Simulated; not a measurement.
# Pt2Sb2Mn2, PBEsol: a self-consistent calculation at fixed positions

Program: an electronic-structure code (development build), plane waves with its own PAW datasets. The cell is strained, with displaced atoms. It was generated, and needn't be a real material.

## Input

Lengths are in Å, energies in eV and positions fractional. Keys for the starting density, mixing and convergence are left out.

```yaml
crystal:
  lattice:
    - [-3.160556, 0.06319, 3.055868]
    - [3.239457, -0.027408, 3.13477]
    - [-0.090599, 6.319563, 0.035782]
  atoms:
    - { symbol: Pt, position: [0.981464, 0.514372, 0.243293] }
    - { symbol: Pt, position: [0.498096, 0.989994, 0.754193] }
    - { symbol: Sb, position: [0.987981, 0.016183, 0.995734] }
    - { symbol: Sb, position: [0.509619, 0.519785, 0.506322] }
    - { symbol: Mn, position: [0.992149, 0.999342, 0.502755] }
    - { symbol: Mn, position: [0.50782, 0.506533, 0.008361] }
kpoints:
  mp_grid: { grid: [4, 4, 3], shift: [0.0, 0.0, 0.0] }
magnetization:
  spin_polarized: false
scf:
  occupations: { method: tetrahedron }
  lower_state_search: "off"
hamiltonian:
  pseudopotentials: { kind: paw }
  xc: pbesol
basis:
  ecutwfc: 420
```

## Result

- Free energy: -45318.1330 eV per cell, -7553.0222 eV per atom (its zero depends on the PAW datasets)
- Valence electrons: 96
- k-points at the start of the run: 26
- Spin: not polarised

Electrons near each atom are the smooth valence density's integral over a sphere (radii in Å: Pt 1.40, Sb 1.40, Mn 1.40). The spheres may overlap, only waves up to 11 Å⁻¹ are summed, and the values aren't ionic charges.

| Atom | Electrons |
|---|---|
| Pt 1 | 17.07 |
| Pt 2 | 17.10 |
| Sb 3 | 13.13 |
| Sb 4 | 13.12 |
| Mn 5 | 14.16 |
| Mn 6 | 14.20 |

Long-wave Fourier components of the smooth valence density, as its integral over the cell times exp(-iG·r), in electrons:

| h k l | d, Å | Re | Im |
|---|---|---|---|
| 0 0 1 | 6.317 | 1.08 | 0.39 |
| 0 1 0 | 4.505 | 0.07 | 3.02 |
| 1 0 0 | 4.393 | -0.11 | 4.24 |
| 0 1 -1 | 3.688 | -3.30 | -27.9 |
| 1 0 1 | 3.655 | -0.88 | -24.4 |
| 0 1 1 | 3.648 | -2.64 | 24.1 |
| 1 0 -1 | 3.560 | -4.13 | 24.3 |
| 1 -1 0 | 3.198 | 17.2 | 0.85 |
| 0 0 2 | 3.159 | 17.0 | -2.11 |
| 1 1 0 | 3.094 | 16.8 | -3.41 |
| 1 -1 1 | 2.887 | -3.60 | 0.33 |
| 1 -1 -1 | 2.821 | 1.90 | 0.34 |
| 1 1 1 | 2.792 | -0.09 | 0.03 |
| 1 1 -1 | 2.766 | -1.06 | -0.41 |

This state isn't known to be the ground state.
